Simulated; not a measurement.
# Sr2B2O6Mg, LDA: a self-consistent calculation at fixed positions

Program: an electronic-structure code (development build), plane waves with its own PAW datasets. The cell is a slab in vacuum. It was generated, and needn't be a real material.

## Input

Lengths are in Å, energies in eV and positions fractional. Keys for the starting density, mixing and convergence are left out.

```yaml
crystal:
  lattice:
    - [6.195964, 0.0, 0.0]
    - [-2.245525, 4.794337, 0.0]
    - [0.0, 0.0, 21.52710123]
  atoms:
    - { symbol: Sr, position: [0.650246, 0.270586, 0.42045086] }
    - { symbol: Sr, position: [0.181317, 0.027653, 0.5331784] }
    - { symbol: B, position: [0.163154, 0.522697, 0.45844288] }
    - { symbol: B, position: [0.661316, 0.768259, 0.49685689] }
    - { symbol: O, position: [0.095865, 0.485906, 0.51978756] }
    - { symbol: O, position: [0.195149, 0.313556, 0.42882334] }
    - { symbol: O, position: [0.197898, 0.763161, 0.42799121] }
    - { symbol: O, position: [0.730075, 0.802727, 0.4342868] }
    - { symbol: O, position: [0.634151, 0.53223, 0.52589587] }
    - { symbol: O, position: [0.636545, 0.972177, 0.52632848] }
    - { symbol: Mg, position: [0.804994, 0.336611, 0.57954914] }
kpoints:
  mp_grid: { grid: [3, 4, 1], shift: [0.5, 0.5, 0.0] }
magnetization:
  spin_polarized: false
scf:
  occupations: { method: fermi_dirac }
hamiltonian:
  pseudopotentials: { kind: paw }
  xc: lda
basis:
  ecutwfc: 420
efield:
  axis: 3
  dipole_correction: true
```

## Result

- Free energy: -12429.1585 eV per cell, -1129.9235 eV per atom (its zero depends on the PAW datasets)
- Energy extrapolated to zero smearing: -12429.0806 eV per cell
- Valence electrons: 72
- k-points at the start of the run: 6
- Spin: not polarised

Electrons near each atom are the smooth valence density's integral over a sphere (radii in Å: Sr 1.40, B 1.15, O 0.95, Mg 1.40). The spheres may overlap, only waves up to 11 Å⁻¹ are summed, and the values aren't ionic charges.

| Atom | Electrons |
|---|---|
| Sr 1 | 7.93 |
| Sr 2 | 7.97 |
| B 3 | 5.51 |
| B 4 | 5.70 |
| O 5 | 5.82 |
| O 6 | 5.72 |
| O 7 | 5.72 |
| O 8 | 5.71 |
| O 9 | 5.83 |
| O 10 | 5.86 |
| Mg 11 | 9.07 |

Long-wave Fourier components of the smooth valence density, as its integral over the cell times exp(-iG·r), in electrons:

| h k l | d, Å | Re | Im |
|---|---|---|---|
| 0 0 1 | 21.527 | -66.6 | -3.75 |
| 0 0 2 | 10.764 | 52.2 | 6.02 |
| 0 0 3 | 7.176 | -32.5 | -5.72 |
| 1 0 0 | 5.611 | 1.91 | 7.44 |
| 1 0 1 | 5.430 | -5.27 | -4.76 |
| 1 0 -1 | 5.430 | 1.87 | -8.17 |
| 0 0 4 | 5.382 | 12.5 | 2.58 |
| 1 0 2 | 4.976 | 7.37 | 1.08 |
| 1 0 -2 | 4.976 | -5.16 | 6.64 |
| 0 1 0 | 4.794 | -5.48 | -5.40 |
| 1 -1 0 | 4.782 | -7.43 | -0.16 |
| 0 1 1 | 4.680 | 7.46 | 3.73 |
| 0 1 -1 | 4.680 | 2.30 | 4.73 |
| 1 -1 1 | 4.668 | 7.24 | -2.59 |

This state isn't known to be the ground state.
